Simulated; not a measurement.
# ErPd2Ge2, PBE: a self-consistent calculation at fixed positions

Program: an electronic-structure code (development build), plane waves with its own PAW datasets. The cell is a known structure type with other elements put in, then strained and with its atoms displaced. It was generated, and needn't be a real material.

## Input

Lengths are in Å, energies in eV and positions fractional. Keys for the starting density, mixing and convergence are left out.

```yaml
crystal:
  lattice:
    - [-0.002706, 4.137461, -0.01394]
    - [4.134076, -0.002706, 0.062532]
    - [1.987739, 2.084754, -5.172855]
  atoms:
    - { symbol: Er, position: [0.970183, 0.94497, 0.014877] }
    - { symbol: Pd, position: [0.73038, 0.228798, 0.520503] }
    - { symbol: Pd, position: [0.24013, 0.759934, 0.484287] }
    - { symbol: Ge, position: [0.409393, 0.411048, 0.240712] }
    - { symbol: Ge, position: [0.587544, 0.60596, 0.755174] }
kpoints:
  mp_grid: { grid: [5, 5, 4], shift: [0.5, 0.5, 0.5] }
magnetization:
  spin_polarized: true
scf:
  occupations: { method: fermi_dirac }
hamiltonian:
  pseudopotentials: { kind: paw }
  xc: pbe
basis:
  ecutwfc: 420
```

## Result

- Free energy: -34626.1632 eV per cell, -6925.2326 eV per atom (its zero depends on the PAW datasets)
- Energy extrapolated to zero smearing: -34626.0618 eV per cell
- Valence electrons: 86
- k-points at the start of the run: 50
- Spin: collinear
- Total spin moment of the cell: about 2.6 μB

Electrons near each atom are the smooth valence density's integral over a sphere (radii in Å: Er 1.40, Pd 1.40, Ge 1.40). The spheres may overlap, only waves up to 11 Å⁻¹ are summed, and the values aren't ionic charges. The spin moments are the program's own, from other spheres that don't overlap.

| Atom | Electrons | Spin moment, μB |
|---|---|---|
| Er 1 | 19.90 | 2.54 |
| Pd 2 | 17.57 | 0.00 |
| Pd 3 | 17.60 | 0.00 |
| Ge 4 | 13.39 | 0.00 |
| Ge 5 | 13.36 | 0.00 |

Long-wave Fourier components of the smooth valence density, as its integral over the cell times exp(-iG·r), in electrons:

| h k l | d, Å | Re | Im |
|---|---|---|---|
| 0 0 1 | 5.195 | -11.0 | -1.27 |
| 0 1 0 | 3.880 | 0.41 | 6.74 |
| 1 0 1 | 3.853 | 1.81 | 1.11 |
| 1 0 0 | 3.835 | -3.10 | 2.84 |
| 0 1 1 | 3.801 | 3.13 | 4.70 |
| 1 -1 0 | 2.926 | 10.2 | -2.35 |
| 1 1 1 | 2.922 | 8.00 | 2.91 |
| 0 1 -1 | 2.695 | 17.4 | 4.86 |
| 1 0 2 | 2.665 | 31.7 | 0.77 |
| 1 0 -1 | 2.647 | 24.5 | 3.97 |
| 0 1 2 | 2.616 | 23.8 | 1.70 |
| 0 0 2 | 2.598 | 15.0 | -3.50 |
| 1 -1 1 | 2.578 | 32.4 | -2.41 |
| 1 1 0 | 2.565 | 37.8 | 8.81 |

This state isn't known to be the ground state. An open f shell has many self-consistent states, and a run often ends in a higher one.
